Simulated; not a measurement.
# GaIn2, PBE: a self-consistent calculation at fixed positions

Program: an electronic-structure code (development build), plane waves with its own PAW datasets. The cell is disordered. It was generated, and needn't be a real material.

## Input

Lengths are in Å, energies in eV and positions fractional. Keys for the starting density, mixing and convergence are left out.

```yaml
crystal:
  lattice:
    - [4.713666, 0.235094, 0.441078]
    - [-0.012425, 4.230967, -0.379196]
    - [0.407527, -0.593124, 4.338348]
  atoms:
    - { symbol: Ga, position: [0.117274, 0.351775, 0.978673] }
    - { symbol: In, position: [0.249995, 0.757368, 0.516255] }
    - { symbol: In, position: [0.717804, 0.236121, 0.534485] }
kpoints:
  mp_grid: { grid: [4, 4, 4], shift: [0.5, 0.0, 0.0] }
magnetization:
  spin_polarized: false
scf:
  occupations: { method: fermi_dirac }
  lower_state_search: "off"
hamiltonian:
  pseudopotentials: { kind: paw }
  xc: pbe
basis:
  ecutwfc: 420
```

## Result

- Free energy: -14978.1599 eV per cell, -4992.7200 eV per atom (its zero depends on the PAW datasets)
- Energy extrapolated to zero smearing: -14978.1294 eV per cell
- Valence electrons: 39
- k-points at the start of the run: 32
- Spin: not polarised

Electrons near each atom are the smooth valence density's integral over a sphere (radii in Å: Ga 1.40, In 1.40). The spheres may overlap, only waves up to 11 Å⁻¹ are summed, and the values aren't ionic charges.

| Atom | Electrons |
|---|---|
| Ga 1 | 11.86 |
| In 2 | 11.41 |
| In 3 | 11.38 |

Long-wave Fourier components of the smooth valence density, as its integral over the cell times exp(-iG·r), in electrons:

| h k l | d, Å | Re | Im |
|---|---|---|---|
| 1 0 0 | 4.650 | 6.06 | -7.54 |
| 0 0 1 | 4.209 | -8.36 | 4.43 |
| 0 1 0 | 4.128 | -4.99 | -8.37 |
| 1 0 1 | 3.466 | 8.78 | -5.56 |
| 0 1 -1 | 3.365 | -8.74 | -7.24 |
| 1 1 0 | 3.219 | 6.43 | 0.09 |
| 1 -1 0 | 2.970 | -14.0 | 7.79 |
| 1 0 -1 | 2.861 | 7.85 | -6.11 |
| 1 -1 1 | 2.846 | 14.0 | 7.69 |
| 0 1 1 | 2.654 | -4.17 | -7.24 |
| 1 1 -1 | 2.621 | -20.7 | -4.06 |
| 1 1 1 | 2.497 | -20.0 | -2.14 |
| 2 0 0 | 2.325 | -10.3 | -9.96 |
| 2 0 1 | 2.222 | 12.5 | -6.83 |

This state isn't known to be the ground state.
